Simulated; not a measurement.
# Sr2ZnN2, PBE: a self-consistent calculation at fixed positions

Program: an electronic-structure code (development build), plane waves with its own PAW datasets. The cell is strained, with displaced atoms. It was generated, and needn't be a real material.

## Input

Lengths are in Å, energies in eV and positions fractional. Keys for the starting density, mixing and convergence are left out.

```yaml
crystal:
  lattice:
    - [0.013699, 3.917609, 0.002022]
    - [3.942198, 0.013699, -0.019782]
    - [2.011121, 1.962264, -6.730111]
  atoms:
    - { symbol: Sr, position: [0.318137, 0.346335, 0.32488] }
    - { symbol: Sr, position: [0.656641, 0.685154, 0.688334] }
    - { symbol: Zn, position: [0.003707, 0.974558, 0.007139] }
    - { symbol: "N", position: [0.166935, 0.156163, 0.700079] }
    - { symbol: "N", position: [0.873527, 0.848573, 0.291324] }
kpoints:
  mp_grid: { grid: [5, 5, 3], shift: [0.0, 0.0, 0.5] }
magnetization:
  spin_polarized: false
scf:
  occupations: { method: fermi_dirac }
  lower_state_search: "off"
hamiltonian:
  pseudopotentials: { kind: paw }
  xc: pbe
basis:
  ecutwfc: 420
```

## Result

- Free energy: -11177.8664 eV per cell, -2235.5733 eV per atom (its zero depends on the PAW datasets)
- Energy extrapolated to zero smearing: -11177.8644 eV per cell
- Valence electrons: 42
- k-points at the start of the run: 38
- Spin: not polarised

Electrons near each atom are the smooth valence density's integral over a sphere (radii in Å: Sr 1.40, Zn 1.40, N 1.02). The spheres may overlap, only waves up to 11 Å⁻¹ are summed, and the values aren't ionic charges.

| Atom | Electrons |
|---|---|
| Sr 1 | 8.09 |
| Sr 2 | 8.07 |
| Zn 3 | 11.47 |
| N 4 | 4.63 |
| N 5 | 4.67 |

Long-wave Fourier components of the smooth valence density, as the integral over the cell of the density times exp(-iG·r), in electrons:

| h k l | d, Å | Re | Im |
|---|---|---|---|
| 0 0 1 | 6.721 | 1.32 | -0.28 |
| 0 1 1 | 3.793 | 7.65 | 2.13 |
| 0 1 0 | 3.772 | 8.31 | 1.97 |
| 1 0 0 | 3.762 | 8.67 | -1.32 |
| 1 0 1 | 3.760 | 7.31 | -1.37 |
| 0 0 2 | 3.361 | -4.77 | -0.59 |
| 0 1 2 | 2.974 | 10.8 | -1.30 |
| 1 0 -1 | 2.951 | 11.0 | 2.26 |
| 1 0 2 | 2.948 | 10.8 | -0.51 |
| 0 1 -1 | 2.945 | 10.7 | 1.44 |
| 1 1 1 | 2.788 | 22.8 | -0.51 |
| 1 -1 0 | 2.769 | 22.4 | -0.73 |
| 1 1 2 | 2.581 | 3.83 | 0.71 |
| 1 1 0 | 2.570 | 1.69 | 1.39 |

This state isn't known to be the ground state.
